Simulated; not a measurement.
# Rb2BiCl6, r2SCAN: a self-consistent calculation at fixed positions

Program: an electronic-structure code (development build), plane waves with its own PAW datasets. The cell is a known structure type with other elements put in, then strained and with its atoms displaced. It was generated, and needn't be a real material.

## Input

Lengths are in Å, energies in eV and positions fractional. Keys for the starting density, mixing and convergence are left out.

```yaml
crystal:
  lattice:
    - [-0.00735, 5.046193, 5.014431]
    - [5.029745, -0.022805, 5.029886]
    - [5.006503, 5.038406, 0.000437]
  atoms:
    - { symbol: Rb, position: [0.261075, 0.236407, 0.264552] }
    - { symbol: Rb, position: [0.744261, 0.713071, 0.781352] }
    - { symbol: Bi, position: [0.044871, 0.974346, 0.990922] }
    - { symbol: Cl, position: [0.734497, 0.226849, 0.27189] }
    - { symbol: Cl, position: [0.227586, 0.795132, 0.237763] }
    - { symbol: Cl, position: [0.256705, 0.782815, 0.758865] }
    - { symbol: Cl, position: [0.771656, 0.199059, 0.763715] }
    - { symbol: Cl, position: [0.229403, 0.243902, 0.761334] }
    - { symbol: Cl, position: [0.763209, 0.75597, 0.211393] }
kpoints:
  mp_grid: { grid: [3, 3, 3], shift: [0.0, 0.0, 0.0] }
magnetization:
  spin_polarized: false
scf:
  occupations: { method: fermi_dirac, width: 0.0181 }
  lower_state_search: "off"
hamiltonian:
  pseudopotentials: { kind: paw }
  xc: r2scan
basis:
  ecutwfc: 500
```

## Result

- Free energy: -25478.6279 eV per cell, -2830.9587 eV per atom (its zero depends on the PAW datasets)
- Energy extrapolated to zero smearing: -25478.6256 eV per cell
- Valence electrons: 75
- k-points at the start of the run: 14
- Spin: not polarised

Electrons near each atom are the smooth valence density's integral over a sphere (radii in Å: Rb 1.40, Bi 1.40, Cl 1.28). The spheres may overlap, only waves up to 11 Å⁻¹ are summed, and the values aren't ionic charges.

| Atom | Electrons |
|---|---|
| Rb 1 | 7.44 |
| Rb 2 | 7.45 |
| Bi 3 | 13.37 |
| Cl 4 | 6.22 |
| Cl 5 | 6.42 |
| Cl 6 | 6.49 |
| Cl 7 | 6.26 |
| Cl 8 | 6.35 |
| Cl 9 | 6.26 |

Long-wave Fourier components of the smooth valence density, as its integral over the cell times exp(-iG·r), in electrons:

| h k l | d, Å | Re | Im |
|---|---|---|---|
| 0 1 0 | 5.835 | 17.0 | 1.55 |
| 1 0 0 | 5.811 | 12.9 | -2.94 |
| 1 1 1 | 5.800 | 14.3 | -1.00 |
| 0 0 1 | 5.799 | 15.1 | 0.67 |
| 1 0 1 | 5.054 | 9.59 | 0.03 |
| 1 1 0 | 5.022 | 9.25 | -3.23 |
| 0 1 1 | 5.022 | 9.03 | 4.79 |
| 1 -1 0 | 3.573 | 10.4 | -5.87 |
| 0 1 -1 | 3.567 | 10.6 | 5.05 |
| 2 1 1 | 3.557 | 9.61 | -5.16 |
| 1 2 1 | 3.557 | 10.4 | 2.79 |
| 1 1 2 | 3.551 | 10.3 | 1.67 |
| 1 0 -1 | 3.545 | 10.2 | -2.27 |
| 1 -1 1 | 3.052 | 5.99 | -3.10 |

This state isn't known to be the ground state.
